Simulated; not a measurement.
# Li2Si2F8, PBE: a self-consistent calculation at fixed positions

Program: an electronic-structure code (development build), plane waves with its own PAW datasets. The cell is a known structure type with other elements put in, at an estimated volume. It was generated, and needn't be a real material.

## Input

Lengths are in Å, energies in eV and positions fractional. Keys for the starting density, mixing and convergence are left out.

```yaml
crystal:
  lattice:
    - [5.642711, 0.0, 0.0]
    - [0.0, 4.828563, 0.0]
    - [-2.362901, 0.0, 5.246923]
  atoms:
    - { symbol: Li, position: [0.5, 0.5, 0.0] }
    - { symbol: Li, position: [0.5, 0.0, 0.5] }
    - { symbol: Si, position: [0.0, 0.0, 0.0] }
    - { symbol: Si, position: [0.0, 0.5, 0.5] }
    - { symbol: F, position: [0.8532, 0.7924, 0.6668] }
    - { symbol: F, position: [0.1468, 0.2924, 0.8332] }
    - { symbol: F, position: [0.1468, 0.2076, 0.3332] }
    - { symbol: F, position: [0.8532, 0.7076, 0.1668] }
    - { symbol: F, position: [0.3249, 0.6844, 0.6239] }
    - { symbol: F, position: [0.6751, 0.1844, 0.8761] }
    - { symbol: F, position: [0.6751, 0.3156, 0.3761] }
    - { symbol: F, position: [0.3249, 0.8156, 0.1239] }
kpoints:
  mp_grid: { grid: [4, 4, 4], shift: [0.0, 0.5, 0.5] }
magnetization:
  spin_polarized: false
scf:
  occupations: { method: methfessel_paxton, width: 0.0136 }
  lower_state_search: "off"
hamiltonian:
  pseudopotentials: { kind: paw }
  xc: pbe
basis:
  ecutwfc: 420
```

## Result

- Free energy: -8155.3404 eV per cell, -679.6117 eV per atom (its zero depends on the PAW datasets)
- Energy extrapolated to zero smearing: -8155.3404 eV per cell
- Valence electrons: 70
- k-points at the start of the run: 16
- Spin: not polarised

Electrons near each atom are the smooth valence density's integral over a sphere (radii in Å: Li 1.40, Si 1.40, F 0.96). The spheres may overlap, only waves up to 11 Å⁻¹ are summed, and the values aren't ionic charges.

| Atom | Electrons |
|---|---|
| Li 1 | 2.99 |
| Li 2 | 2.99 |
| Si 3 | 3.69 |
| Si 4 | 3.69 |
| F 5 | 6.69 |
| F 6 | 6.69 |
| F 7 | 6.69 |
| F 8 | 6.69 |
| F 9 | 6.71 |
| F 10 | 6.71 |
| F 11 | 6.71 |
| F 12 | 6.71 |

Long-wave Fourier components of the smooth valence density, as its integral over the cell times exp(-iG·r), in electrons:

| h k l | d, Å | Re | Im |
|---|---|---|---|
| 1 0 0 | 5.145 | 3.65 | 0.00 |
| 0 1 1 | 3.553 | 2.31 | 0.00 |
| 0 1 -1 | 3.553 | 2.31 | 0.00 |
| 1 1 0 | 3.521 | 1.31 | 0.00 |
| 1 -1 0 | 3.521 | -1.31 | 0.00 |
| 1 1 -1 | 3.399 | 11.3 | 0.00 |
| 1 -1 -1 | 3.399 | 11.3 | 0.00 |
| 1 0 -2 | 2.860 | -4.29 | 0.00 |
| 0 0 2 | 2.623 | -5.26 | 0.00 |
| 1 1 1 | 2.605 | -8.43 | 0.00 |
| 1 -1 1 | 2.605 | -8.43 | 0.00 |
| 2 0 0 | 2.572 | -12.8 | 0.00 |
| 1 1 -2 | 2.461 | 5.96 | 0.00 |
| 1 -1 -2 | 2.461 | -5.96 | 0.00 |

This state isn't known to be the ground state.
